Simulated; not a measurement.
# Zn2C2O6, PBE: a self-consistent calculation at fixed positions

Program: an electronic-structure code (development build), plane waves with its own PAW datasets. The cell is strained, with displaced atoms. It was generated, and needn't be a real material.

## Input

Lengths are in Å, energies in eV and positions fractional. Keys for the starting density, mixing and convergence are left out.

```yaml
crystal:
  lattice:
    - [4.643048, 0.02382, -0.011607]
    - [-2.300895, 4.068526, 0.057133]
    - [-2.327141, 1.412035, 5.048522]
  atoms:
    - { symbol: Zn, position: [0.991957, 0.005811, 0.989617] }
    - { symbol: Zn, position: [0.510944, 0.495445, 0.509339] }
    - { symbol: C, position: [0.248198, 0.743883, 0.744137] }
    - { symbol: C, position: [0.749925, 0.240644, 0.247514] }
    - { symbol: O, position: [0.531408, 0.74932, 0.75299] }
    - { symbol: O, position: [0.248485, 0.03159, 0.752572] }
    - { symbol: O, position: [0.973829, 0.463916, 0.75039] }
    - { symbol: O, position: [0.475032, 0.2434, 0.25189] }
    - { symbol: O, position: [0.760331, 0.972653, 0.244968] }
    - { symbol: O, position: [0.023997, 0.531511, 0.23939] }
kpoints:
  mp_grid: { grid: [5, 5, 4], shift: [0.5, 0.0, 0.0] }
magnetization:
  spin_polarized: false
scf:
  occupations: { method: fermi_dirac }
  lower_state_search: "off"
hamiltonian:
  pseudopotentials: { kind: paw }
  xc: pbe
basis:
  ecutwfc: 420
```

## Result

- Free energy: -10543.4922 eV per cell, -1054.3492 eV per atom (its zero depends on the PAW datasets)
- Energy extrapolated to zero smearing: -10543.4922 eV per cell
- Valence electrons: 68
- k-points at the start of the run: 51
- Spin: not polarised

Electrons near each atom are the smooth valence density's integral over a sphere (radii in Å: Zn 1.40, C 1.06, O 0.95). The spheres may overlap, only waves up to 11 Å⁻¹ are summed, and the values aren't ionic charges.

| Atom | Electrons |
|---|---|
| Zn 1 | 11.55 |
| Zn 2 | 11.35 |
| C 3 | 5.60 |
| C 4 | 5.76 |
| O 5 | 5.98 |
| O 6 | 5.88 |
| O 7 | 5.96 |
| O 8 | 5.96 |
| O 9 | 5.98 |
| O 10 | 5.91 |

Long-wave Fourier components of the smooth valence density, as the integral over the cell of the density times exp(-iG·r), in electrons:

| h k l | d, Å | Re | Im |
|---|---|---|---|
| 0 0 1 | 5.024 | 0.62 | 1.21 |
| 1 0 0 | 3.922 | 0.46 | 1.37 |
| 0 1 0 | 3.913 | 0.29 | -0.90 |
| 1 -1 -1 | 3.898 | 0.37 | 0.48 |
| 0 1 1 | 3.626 | 7.47 | -0.33 |
| 1 0 -1 | 3.558 | 7.27 | 0.17 |
| 1 -1 0 | 3.521 | 7.32 | 0.06 |
| 1 -1 -2 | 2.772 | 24.5 | -1.05 |
| 1 0 1 | 2.771 | 25.4 | -0.14 |
| 0 1 -1 | 2.734 | 24.4 | 0.35 |
| 0 0 2 | 2.512 | -11.6 | -0.46 |
| 0 1 2 | 2.454 | -0.06 | 1.96 |
| 1 0 -2 | 2.410 | -0.49 | -0.45 |
| 1 -1 1 | 2.392 | -0.64 | 2.65 |

This state isn't known to be the ground state.
